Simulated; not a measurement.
# O4AuAl2, a composed functional: a self-consistent calculation at fixed positions

Program: an electronic-structure code (development build), plane waves with its own PAW datasets. The cell is a crystal's, with a point defect. It was generated, and needn't be a real material.

## Input

Lengths are in Å, energies in eV and positions fractional. Keys for the starting density, mixing and convergence are left out.

```yaml
crystal:
  lattice:
    - [2.971025, -0.041287, -0.036662]
    - [-1.521269, 2.564404, 0.071634]
    - [-0.156998, 0.263569, 12.776721]
  atoms:
    - { symbol: O, position: [0.378136, 0.686713, 0.077796] }
    - { symbol: O, position: [0.636656, 0.290053, 0.574784] }
    - { symbol: O, position: [0.401241, 0.715894, 0.428321] }
    - { symbol: O, position: [0.683031, 0.288582, 0.938103] }
    - { symbol: Au, position: [0.648867, 0.383569, 0.755663] }
    - { symbol: Al, position: [0.040706, 0.072295, 0.994199] }
    - { symbol: Al, position: [0.041836, 0.055743, 0.499422] }
kpoints:
  mp_grid: { grid: [7, 7, 2], shift: [0.0, 0.5, 0.0] }
magnetization:
  spin_polarized: false
scf:
  occupations: { method: fermi_dirac, width: 0.0197 }
  lower_state_search: "off"
hamiltonian:
  pseudopotentials: { kind: paw }
  xc: { exchange: { b88: 0.33, pbe: 0.67 }, correlation: lyp }
basis:
  ecutwfc: 420
```

## Result

- Free energy: -16503.1258 eV per cell, -2357.5894 eV per atom (its zero depends on the PAW datasets)
- Energy extrapolated to zero smearing: -16503.1180 eV per cell
- Valence electrons: 49
- k-points at the start of the run: 50
- Spin: not polarised

Electrons near each atom are the smooth valence density's integral over a sphere (radii in Å: O 0.95, Au 1.40, Al 1.40). The spheres may overlap, only waves up to 11 Å⁻¹ are summed, and the values aren't ionic charges.

| Atom | Electrons |
|---|---|
| O 1 | 5.60 |
| O 2 | 5.73 |
| O 3 | 5.70 |
| O 4 | 5.87 |
| Au 5 | 17.67 |
| Al 6 | 4.10 |
| Al 7 | 3.65 |

Long-wave Fourier components of the smooth valence density, as its integral over the cell times exp(-iG·r), in electrons:

| h k l | d, Å | Re | Im |
|---|---|---|---|
| 0 0 1 | 12.766 | 0.73 | 17.9 |
| 0 0 2 | 6.383 | 1.12 | 0.47 |
| 0 0 3 | 4.255 | -0.97 | -14.8 |
| 0 0 4 | 3.191 | 9.32 | -1.22 |
| 1 -1 0 | 2.595 | -9.19 | -8.28 |
| 1 -1 -1 | 2.564 | -16.4 | 2.12 |
| 0 0 5 | 2.553 | 2.66 | 10.8 |
| 0 1 0 | 2.541 | -11.3 | -6.95 |
| 1 0 0 | 2.534 | -15.8 | 9.44 |
| 1 -1 1 | 2.522 | 14.6 | -1.53 |
| 0 1 1 | 2.512 | 12.2 | -7.68 |
| 1 0 1 | 2.486 | -11.6 | -4.12 |
| 1 0 -1 | 2.486 | 13.6 | 5.46 |
| 0 1 -1 | 2.473 | -13.6 | 6.11 |

This state isn't known to be the ground state.
